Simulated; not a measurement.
# Te4P4Pd4, r2SCAN: a self-consistent calculation at fixed positions

Program: an electronic-structure code (development build), plane waves with its own PAW datasets. The cell is a known structure type with other elements put in, at an estimated volume. It was generated, and needn't be a real material.

## Input

Lengths are in Å, energies in eV and positions fractional. Keys for the starting density, mixing and convergence are left out.

```yaml
crystal:
  lattice:
    - [7.104791, 0.0, 0.0]
    - [0.0, 4.472036, 0.0]
    - [0.0, 0.0, 8.205857]
  atoms:
    - { symbol: Te, position: [0.2584, 0.25, 0.109] }
    - { symbol: Te, position: [0.2416, 0.75, 0.609] }
    - { symbol: Te, position: [0.7584, 0.25, 0.391] }
    - { symbol: Te, position: [0.7416, 0.75, 0.891] }
    - { symbol: P, position: [0.5201, 0.25, 0.6983] }
    - { symbol: P, position: [0.9799, 0.75, 0.1983] }
    - { symbol: P, position: [0.0201, 0.25, 0.8017] }
    - { symbol: P, position: [0.4799, 0.75, 0.3017] }
    - { symbol: Pd, position: [0.6549, 0.25, 0.068] }
    - { symbol: Pd, position: [0.8451, 0.75, 0.568] }
    - { symbol: Pd, position: [0.1549, 0.25, 0.432] }
    - { symbol: Pd, position: [0.3451, 0.75, 0.932] }
kpoints:
  mp_grid: { grid: [3, 4, 3], shift: [0.5, 0.0, 0.5] }
magnetization:
  spin_polarized: false
scf:
  occupations: { method: gaussian, width: 0.0632 }
  lower_state_search: "off"
hamiltonian:
  pseudopotentials: { kind: paw }
  xc: r2scan
basis:
  ecutwfc: 500
```

## Result

- Free energy: -58952.9563 eV per cell, -4912.7464 eV per atom (its zero depends on the PAW datasets)
- Energy extrapolated to zero smearing: -58952.9421 eV per cell
- Valence electrons: 156
- k-points at the start of the run: 12
- Spin: not polarised

Electrons near each atom are the smooth valence density's integral over a sphere (radii in Å: Te 1.40, P 1.39, Pd 1.40). The spheres may overlap, only waves up to 11 Å⁻¹ are summed, and the values aren't ionic charges.

| Atom | Electrons |
|---|---|
| Te 1 | 14.01 |
| Te 2 | 14.01 |
| Te 3 | 14.01 |
| Te 4 | 14.01 |
| P 5 | 3.96 |
| P 6 | 3.96 |
| P 7 | 3.96 |
| P 8 | 3.96 |
| Pd 9 | 17.21 |
| Pd 10 | 17.21 |
| Pd 11 | 17.21 |
| Pd 12 | 17.21 |

Long-wave Fourier components of the smooth valence density, as its integral over the cell times exp(-iG·r), in electrons:

| h k l | d, Å | Re | Im |
|---|---|---|---|
| 1 0 1 | 5.371 | -29.4 | 0.00 |
| 1 0 -1 | 5.371 | -29.4 | 0.00 |
| 0 0 2 | 4.103 | 37.4 | 0.00 |
| 0 1 1 | 3.927 | -41.4 | 0.00 |
| 0 1 -1 | 3.927 | 41.4 | 0.00 |
| 1 0 2 | 3.553 | -8.19 | 0.00 |
| 1 0 -2 | 3.553 | 8.19 | 0.00 |
| 2 0 0 | 3.552 | -52.5 | 0.00 |
| 1 1 1 | 3.437 | 6.22 | 0.00 |
| 1 1 -1 | 3.437 | 6.22 | 0.00 |
| 1 -1 1 | 3.437 | -6.22 | 0.00 |
| 1 -1 -1 | 3.437 | -6.22 | 0.00 |
| 2 0 1 | 3.260 | -14.6 | 0.00 |
| 2 0 -1 | 3.260 | 14.6 | 0.00 |

This state isn't known to be the ground state.
